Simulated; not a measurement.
# Sr2N4H8, PBE: a self-consistent calculation at fixed positions

Program: an electronic-structure code (development build), plane waves with its own PAW datasets. The cell is strained, with displaced atoms. It was generated, and needn't be a real material.

## Input

Lengths are in Å, energies in eV and positions fractional. Keys for the starting density, mixing and convergence are left out.

```yaml
crystal:
  lattice:
    - [-0.012901, 5.487066, -0.023158]
    - [5.444312, -0.012901, 0.011353]
    - [2.704345, 2.760257, -5.515779]
  atoms:
    - { symbol: Sr, position: [0.996131, 0.016985, 0.992938] }
    - { symbol: Sr, position: [0.723371, 0.226929, 0.52428] }
    - { symbol: "N", position: [0.229835, 0.230496, 0.527829] }
    - { symbol: "N", position: [0.97518, 0.506927, 0.005644] }
    - { symbol: "N", position: [0.525724, 0.998103, 0.973093] }
    - { symbol: "N", position: [0.770426, 0.760272, 0.456766] }
    - { symbol: H, position: [0.876281, 0.716028, 0.593396] }
    - { symbol: H, position: [0.493418, 0.780067, 0.105213] }
    - { symbol: H, position: [0.545619, 0.719703, 0.575458] }
    - { symbol: H, position: [0.434932, 0.114992, 0.096704] }
    - { symbol: H, position: [0.882287, 0.55895, 0.914463] }
    - { symbol: H, position: [0.302752, 0.104431, 0.395335] }
    - { symbol: H, position: [0.213978, 0.554667, 0.898999] }
    - { symbol: H, position: [0.293015, 0.430456, 0.411529] }
kpoints:
  mp_grid: { grid: [4, 4, 3], shift: [0.0, 0.0, 0.5] }
magnetization:
  spin_polarized: false
scf:
  occupations: { method: fermi_dirac, width: 0.0714 }
  lower_state_search: "off"
hamiltonian:
  pseudopotentials: { kind: paw }
  xc: pbe
basis:
  ecutwfc: 420
```

## Result

- Free energy: -8756.5710 eV per cell, -625.4694 eV per atom (its zero depends on the PAW datasets)
- Energy extrapolated to zero smearing: -8756.5710 eV per cell
- Valence electrons: 48
- k-points at the start of the run: 26
- Spin: not polarised

Electrons near each atom are the smooth valence density's integral over a sphere (radii in Å: Sr 1.40, N 1.02, H 0.66). The spheres may overlap, only waves up to 11 Å⁻¹ are summed, and the values aren't ionic charges.

| Atom | Electrons |
|---|---|
| Sr 1 | 8.08 |
| Sr 2 | 8.06 |
| N 3 | 5.03 |
| N 4 | 5.19 |
| N 5 | 4.99 |
| N 6 | 4.95 |
| H 7 | 0.69 |
| H 8 | 0.81 |
| H 9 | 0.81 |
| H 10 | 0.72 |
| H 11 | 1.18 |
| H 12 | 0.65 |
| H 13 | 0.74 |
| H 14 | 0.99 |

Long-wave Fourier components of the smooth valence density, as its integral over the cell times exp(-iG·r), in electrons:

| h k l | d, Å | Re | Im |
|---|---|---|---|
| 0 0 1 | 5.510 | 0.21 | 1.47 |
| 1 0 1 | 4.928 | 6.96 | -4.53 |
| 1 0 0 | 4.895 | 5.88 | 7.41 |
| 0 1 0 | 4.889 | 7.88 | -6.10 |
| 0 1 1 | 4.873 | 6.68 | 6.62 |
| 1 -1 0 | 3.874 | 0.20 | 0.17 |
| 1 1 1 | 3.856 | -0.26 | -0.72 |
| 1 -1 1 | 3.182 | -6.69 | -0.63 |
| 1 1 2 | 3.163 | -6.51 | -1.59 |
| 1 -1 -1 | 3.156 | -6.12 | 2.30 |
| 1 1 0 | 3.155 | -7.05 | 0.98 |
| 1 0 2 | 3.064 | 4.37 | 5.83 |
| 0 1 -1 | 3.051 | 1.85 | 4.36 |
| 1 0 -1 | 3.041 | 4.92 | -3.62 |

This state isn't known to be the ground state.
